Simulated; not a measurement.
# Fe6Sn2, PBE with spin-orbit coupling: a self-consistent calculation at fixed positions

Program: an electronic-structure code (development build), plane waves with its own PAW datasets. The cell is a known structure type with other elements put in, then strained and with its atoms displaced. It was generated, and needn't be a real material.

## Input

Lengths are in Å, energies in eV and positions fractional. Keys for the starting density, mixing and convergence are left out.

```yaml
crystal:
  lattice:
    - [5.306112, 0.100116, 0.01376]
    - [0.08019, 4.287451, -0.045612]
    - [0.011953, -0.049468, 4.510057]
  atoms:
    - { symbol: Fe, position: [0.996423, 0.229269, 0.664781] }
    - { symbol: Fe, position: [0.492624, 0.215412, 0.65664] }
    - { symbol: Fe, position: [0.533566, 0.775379, 0.363041] }
    - { symbol: Fe, position: [0.002864, 0.762459, 0.365813] }
    - { symbol: Fe, position: [0.272652, 0.723626, 0.817502] }
    - { symbol: Fe, position: [0.739887, 0.230529, 0.177676] }
    - { symbol: Sn, position: [0.251712, 0.247014, 0.207062] }
    - { symbol: Sn, position: [0.696331, 0.753704, 0.792128] }
kpoints:
  mp_grid: { grid: [4, 4, 4], shift: [0.0, 0.0, 0.5] }
magnetization:
  noncollinear: true
  spin_orbit: true
scf:
  occupations: { method: fermi_dirac }
hamiltonian:
  pseudopotentials: { kind: paw_fr }
  xc: pbe
basis:
  ecutwfc: 420
```

## Result

- Free energy: -38931.3559 eV per cell, -4866.4195 eV per atom (its zero depends on the PAW datasets)
- Energy extrapolated to zero smearing: -38931.0782 eV per cell
- Valence electrons: 124
- k-points at the start of the run: 32
- Spin: spinor wavefunctions, with every site's spin moment under 0.01 μB

Electrons near each atom are the smooth valence density's integral over a sphere (radii in Å: Fe 1.40, Sn 1.40). The spheres may overlap, only waves up to 11 Å⁻¹ are summed, and the values aren't ionic charges.

| Atom | Electrons |
|---|---|
| Fe 1 | 15.94 |
| Fe 2 | 16.36 |
| Fe 3 | 16.48 |
| Fe 4 | 15.97 |
| Fe 5 | 16.05 |
| Fe 6 | 15.91 |
| Sn 7 | 12.74 |
| Sn 8 | 13.14 |

Long-wave Fourier components of the smooth valence density, as the integral over the cell of the density times exp(-iG·r), in electrons:

| h k l | d, Å | Re | Im |
|---|---|---|---|
| 1 0 0 | 5.303 | -6.56 | 1.86 |
| 0 0 1 | 4.509 | -15.3 | 2.78 |
| 0 1 0 | 4.284 | 7.73 | 0.15 |
| 1 0 1 | 3.445 | 5.49 | -4.65 |
| 1 0 -1 | 3.425 | -8.83 | 2.27 |
| 1 1 0 | 3.396 | 2.06 | 0.18 |
| 1 -1 0 | 3.273 | -5.92 | 7.36 |
| 0 1 -1 | 3.140 | -3.80 | -1.77 |
| 0 1 1 | 3.073 | -4.26 | -5.13 |
| 1 1 -1 | 2.730 | 3.24 | -2.45 |
| 1 1 1 | 2.695 | 12.4 | 1.37 |
| 1 -1 1 | 2.675 | -10.8 | 1.19 |
| 2 0 0 | 2.652 | 7.84 | -6.04 |
| 1 -1 -1 | 2.624 | -0.18 | 4.28 |

A later search on this cell and these settings reached a state 188 meV per atom lower, so the state above isn't the ground state.
